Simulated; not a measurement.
# Bi3Sr2, LDA with spin-orbit coupling: a self-consistent calculation at fixed positions

Program: an electronic-structure code (development build), plane waves with its own PAW datasets. The cell is a known structure type with other elements put in, at an estimated volume. It was generated, and needn't be a real material.

## Input

Lengths are in Å, energies in eV and positions fractional. Keys for the starting density, mixing and convergence are left out.

```yaml
crystal:
  lattice:
    - [-2.378033, 3.942661, 4.926229]
    - [4.756066, 0.0, 0.0]
    - [2.378033, 3.942661, -4.926229]
  atoms:
    - { symbol: Bi, position: [0.0, 0.0, 0.0] }
    - { symbol: Bi, position: [0.7032, 0.5, 0.7032] }
    - { symbol: Bi, position: [0.2968, 0.5, 0.2968] }
    - { symbol: Sr, position: [0.7245, 0.2245, 0.2755] }
    - { symbol: Sr, position: [0.2755, 0.7755, 0.7245] }
kpoints:
  mp_grid: { grid: [3, 4, 3], shift: [0.0, 0.0, 0.0] }
magnetization:
  noncollinear: true
  spin_orbit: true
scf:
  occupations: { method: fermi_dirac, width: 0.0247 }
hamiltonian:
  pseudopotentials: { kind: paw_fr }
  xc: lda
basis:
  ecutwfc: 420
```

## Result

- Free energy: -43270.8364 eV per cell, -8654.1673 eV per atom (its zero depends on the PAW datasets)
- Energy extrapolated to zero smearing: -43270.8345 eV per cell
- Valence electrons: 65
- k-points at the start of the run: 14
- Spin: spinor wavefunctions, with every site's spin moment under 0.01 μB

Electrons near each atom are the smooth valence density's integral over a sphere (radii in Å: Bi 1.40, Sr 1.40). The spheres may overlap, only waves up to 11 Å⁻¹ are summed, and the values aren't ionic charges.

| Atom | Electrons |
|---|---|
| Bi 1 | 12.88 |
| Bi 2 | 12.95 |
| Bi 3 | 12.95 |
| Sr 4 | 7.98 |
| Sr 5 | 7.98 |

Long-wave Fourier components of the smooth valence density, as the integral over the cell of the density times exp(-iG·r), in electrons:

| h k l | d, Å | Re | Im |
|---|---|---|---|
| 0 0 1 | 6.156 | 2.79 | 0.00 |
| 1 0 0 | 6.156 | 2.79 | 0.00 |
| 1 0 -1 | 4.926 | 21.4 | 0.00 |
| 0 1 0 | 4.283 | -8.72 | 0.00 |
| 1 -1 -1 | 4.283 | -8.72 | 0.00 |
| 0 1 1 | 4.073 | 4.14 | 0.00 |
| 1 -1 0 | 4.073 | 4.14 | 0.00 |
| 1 0 1 | 3.943 | 5.20 | 0.00 |
| 0 1 -1 | 3.139 | 22.2 | 0.00 |
| 1 1 0 | 3.139 | 22.2 | 0.00 |
| 1 -1 -2 | 3.139 | 22.2 | 0.00 |
| 2 -1 -1 | 3.139 | 22.2 | 0.00 |
| 0 0 2 | 3.078 | -14.4 | 0.00 |
| 2 0 0 | 3.078 | -14.4 | 0.00 |

This state isn't known to be the ground state.
